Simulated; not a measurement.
# Ga6Tb2, PBE: a self-consistent calculation at fixed positions

Program: an electronic-structure code (development build), plane waves with its own PAW datasets. The cell matches entry 1523405 of the Crystallography Open Database, at 0.996 times its volume per atom.

## Input

Lengths are in Å, energies in eV and positions fractional. Keys for the starting density, mixing and convergence are left out.

```yaml
crystal:
  lattice:
    - [4.27887534, 0.0, 0.0]
    - [0.0, 4.27887534, 0.0]
    - [0.0, 0.0, 8.55775068]
  atoms:
    - { symbol: Ga, position: [0.0, 0.5, 0.25] }
    - { symbol: Ga, position: [0.0, 0.5, 0.75] }
    - { symbol: Ga, position: [0.5, 0.0, 0.25] }
    - { symbol: Ga, position: [0.5, 0.0, 0.75] }
    - { symbol: Ga, position: [0.5, 0.5, 0.0] }
    - { symbol: Ga, position: [0.5, 0.5, 0.5] }
    - { symbol: Tb, position: [0.0, 0.0, 0.0], spin: 6.0 }
    - { symbol: Tb, position: [0.0, 0.0, 0.5], spin: -6.0 }
kpoints:
  mp_grid: { grid: [4, 4, 2], shift: [0.0, 0.0, 0.0] }
magnetization:
  spin_polarized: true
scf:
  occupations: { method: fermi_dirac }
hamiltonian:
  pseudopotentials: { kind: paw }
  xc: pbe
basis:
  ecutwfc: 420
```

## Result

- Free energy: -42590.0912 eV per cell, -5323.7614 eV per atom (its zero depends on the PAW datasets)
- Energy extrapolated to zero smearing: -42589.8913 eV per cell
- Valence electrons: 116
- k-points at the start of the run: 12
- Spin: collinear
- Total spin moment of the cell: about 0.0 μB

Electrons near each atom are the smooth valence density's integral over a sphere (radii in Å: Ga 1.40, Tb 1.40). The spheres may overlap, only waves up to 11 Å⁻¹ are summed, and the values aren't ionic charges. The spin moments are the program's own, from other spheres that don't overlap.

| Atom | Electrons | Spin moment, μB |
|---|---|---|
| Ga 1 | 12.02 | 0.00 |
| Ga 2 | 12.02 | 0.00 |
| Ga 3 | 12.02 | 0.00 |
| Ga 4 | 12.02 | 0.00 |
| Ga 5 | 12.02 | -0.02 |
| Ga 6 | 12.02 | 0.02 |
| Tb 7 | 16.91 | 5.89 |
| Tb 8 | 16.91 | -5.89 |

Long-wave Fourier components of the smooth valence density, as its integral over the cell times exp(-iG·r), in electrons:

| h k l | d, Å | Re | Im |
|---|---|---|---|
| 0 0 2 | 4.279 | 7.58 | 0.00 |
| 0 1 0 | 4.279 | 7.58 | 0.00 |
| 1 0 0 | 4.279 | 7.58 | 0.00 |
| 0 1 2 | 3.026 | 4.83 | 0.00 |
| 0 1 -2 | 3.026 | 4.83 | 0.00 |
| 1 0 2 | 3.026 | 4.83 | 0.00 |
| 1 0 -2 | 3.026 | 4.83 | 0.00 |
| 1 1 0 | 3.026 | 4.82 | 0.00 |
| 1 -1 0 | 3.026 | 4.82 | 0.00 |
| 1 1 2 | 2.470 | 67.6 | 0.00 |
| 1 1 -2 | 2.470 | 67.6 | 0.00 |
| 1 -1 2 | 2.470 | 67.6 | 0.00 |
| 1 -1 -2 | 2.470 | 67.6 | 0.00 |
| 0 0 4 | 2.139 | 60.2 | 0.00 |

This state isn't known to be the ground state. An open f shell has many self-consistent states, and a run often ends in a higher one.
